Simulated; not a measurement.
# Cl4Bi2Ag2S2, PBEsol: a self-consistent calculation at fixed positions

Program: an electronic-structure code (development build), plane waves with its own PAW datasets. The cell matches entry 1509234 of the Crystallography Open Database, at 1.038 times its volume per atom.

## Input

Lengths are in Å, energies in eV and positions fractional. Keys for the starting density, mixing and convergence are left out.

```yaml
crystal:
  lattice:
    - [4.02043, 0.0, 0.0]
    - [2.010215, -6.941342, 0.0]
    - [0.0, 0.0, -8.93384]
  atoms:
    - { symbol: Cl, position: [0.34378, 0.31244, 0.43785] }
    - { symbol: Cl, position: [0.65622, 0.68756, 0.93785] }
    - { symbol: Cl, position: [0.65622, 0.68756, 0.56215] }
    - { symbol: Cl, position: [0.34378, 0.31244, 0.06215] }
    - { symbol: Bi, position: [0.29152, 0.41696, 0.75] }
    - { symbol: Bi, position: [0.70848, 0.58304, 0.25] }
    - { symbol: Ag, position: [0.0, 0.0, 0.5] }
    - { symbol: Ag, position: [0.0, 0.0, 0.0] }
    - { symbol: S, position: [0.91903, 0.16194, 0.75] }
    - { symbol: S, position: [0.08097, 0.83806, 0.25] }
kpoints:
  mp_grid: { grid: [5, 3, 2], shift: [0.5, 0.0, 0.5] }
magnetization:
  spin_polarized: false
scf:
  occupations: { method: fermi_dirac }
  lower_state_search: "off"
hamiltonian:
  pseudopotentials: { kind: paw }
  xc: pbesol
basis:
  ecutwfc: 420
```

## Result

- Free energy: -45547.4426 eV per cell, -4554.7443 eV per atom (its zero depends on the PAW datasets)
- Energy extrapolated to zero smearing: -45547.4425 eV per cell
- Valence electrons: 108
- k-points at the start of the run: 8
- Spin: not polarised

Electrons near each atom are the smooth valence density's integral over a sphere (radii in Å: Cl 1.28, Bi 1.40, Ag 1.40, S 1.32). The spheres may overlap, only waves up to 11 Å⁻¹ are summed, and the values aren't ionic charges.

| Atom | Electrons |
|---|---|
| Cl 1 | 6.13 |
| Cl 2 | 6.13 |
| Cl 3 | 6.13 |
| Cl 4 | 6.13 |
| Bi 5 | 12.54 |
| Bi 6 | 12.54 |
| Ag 7 | 17.94 |
| Ag 8 | 17.94 |
| S 9 | 5.30 |
| S 10 | 5.30 |

Long-wave Fourier components of the smooth valence density, as its integral over the cell times exp(-iG·r), in electrons:

| h k l | d, Å | Re | Im |
|---|---|---|---|
| 0 1 0 | 6.941 | 8.53 | 0.00 |
| 0 1 1 | 5.481 | 11.7 | 0.00 |
| 0 1 -1 | 5.481 | -11.7 | 0.00 |
| 0 0 2 | 4.467 | 16.3 | 0.00 |
| 1 0 0 | 3.862 | 20.4 | 0.00 |
| 1 1 0 | 3.862 | 20.4 | 0.00 |
| 0 1 2 | 3.756 | 36.8 | 0.00 |
| 0 1 -2 | 3.756 | 36.8 | 0.00 |
| 1 0 1 | 3.545 | 8.89 | 0.00 |
| 1 0 -1 | 3.545 | -8.89 | 0.00 |
| 1 1 1 | 3.545 | -8.89 | 0.00 |
| 1 1 -1 | 3.545 | 8.89 | 0.00 |
| 0 2 0 | 3.471 | 21.9 | 0.00 |
| 0 2 1 | 3.235 | -5.20 | 0.00 |

This state isn't known to be the ground state.
